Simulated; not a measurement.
# BaB6, PBEsol: a self-consistent calculation at fixed positions

Program: an electronic-structure code (development build), plane waves with its own PAW datasets. The cell matches entry 1009052 of the Crystallography Open Database, at 1.002 times its volume per atom.

## Input

Lengths are in Å, energies in eV and positions fractional. Keys for the starting density, mixing and convergence are left out.

```yaml
crystal:
  lattice:
    - [4.271597, 0.0, 0.0]
    - [0.0, 4.271597, 0.0]
    - [0.0, 0.0, 4.271597]
  atoms:
    - { symbol: Ba, position: [0.0, 0.0, 0.0] }
    - { symbol: B, position: [0.207, 0.5, 0.5] }
    - { symbol: B, position: [0.5, 0.207, 0.5] }
    - { symbol: B, position: [0.793, 0.5, 0.5] }
    - { symbol: B, position: [0.5, 0.793, 0.5] }
    - { symbol: B, position: [0.5, 0.5, 0.207] }
    - { symbol: B, position: [0.5, 0.5, 0.793] }
kpoints:
  mp_grid: { grid: [4, 4, 4], shift: [0.5, 0.5, 0.5] }
magnetization:
  spin_polarized: false
scf:
  occupations: { method: gaussian, width: 0.0343 }
  lower_state_search: "off"
hamiltonian:
  pseudopotentials: { kind: paw }
  xc: pbesol
basis:
  ecutwfc: 420
```

## Result

- Free energy: -6781.7157 eV per cell, -968.8165 eV per atom (its zero depends on the PAW datasets)
- Energy extrapolated to zero smearing: -6781.7157 eV per cell
- Valence electrons: 28
- k-points at the start of the run: 4
- Spin: not polarised

Electrons near each atom are the smooth valence density's integral over a sphere (radii in Å: Ba 1.40, B 1.15). The spheres may overlap, only waves up to 11 Å⁻¹ are summed, and the values aren't ionic charges.

| Atom | Electrons |
|---|---|
| Ba 1 | 7.43 |
| B 2 | 3.43 |
| B 3 | 3.43 |
| B 4 | 3.43 |
| B 5 | 3.43 |
| B 6 | 3.43 |
| B 7 | 3.43 |

Long-wave Fourier components of the smooth valence density, as its integral over the cell times exp(-iG·r), in electrons:

| h k l | d, Å | Re | Im |
|---|---|---|---|
| 0 0 1 | 4.272 | -1.59 | 0.00 |
| 0 1 0 | 4.272 | -1.59 | 0.00 |
| 1 0 0 | 4.272 | -1.59 | 0.00 |
| 0 1 1 | 3.021 | 4.79 | 0.00 |
| 0 1 -1 | 3.021 | 4.79 | 0.00 |
| 1 0 1 | 3.021 | 4.79 | 0.00 |
| 1 0 -1 | 3.021 | 4.79 | 0.00 |
| 1 1 0 | 3.021 | 4.79 | 0.00 |
| 1 -1 0 | 3.021 | 4.79 | 0.00 |
| 1 1 1 | 2.466 | 3.82 | 0.00 |
| 1 1 -1 | 2.466 | 3.82 | 0.00 |
| 1 -1 1 | 2.466 | 3.82 | 0.00 |
| 1 -1 -1 | 2.466 | 3.82 | 0.00 |
| 0 0 2 | 2.136 | 2.76 | 0.00 |

This state isn't known to be the ground state.
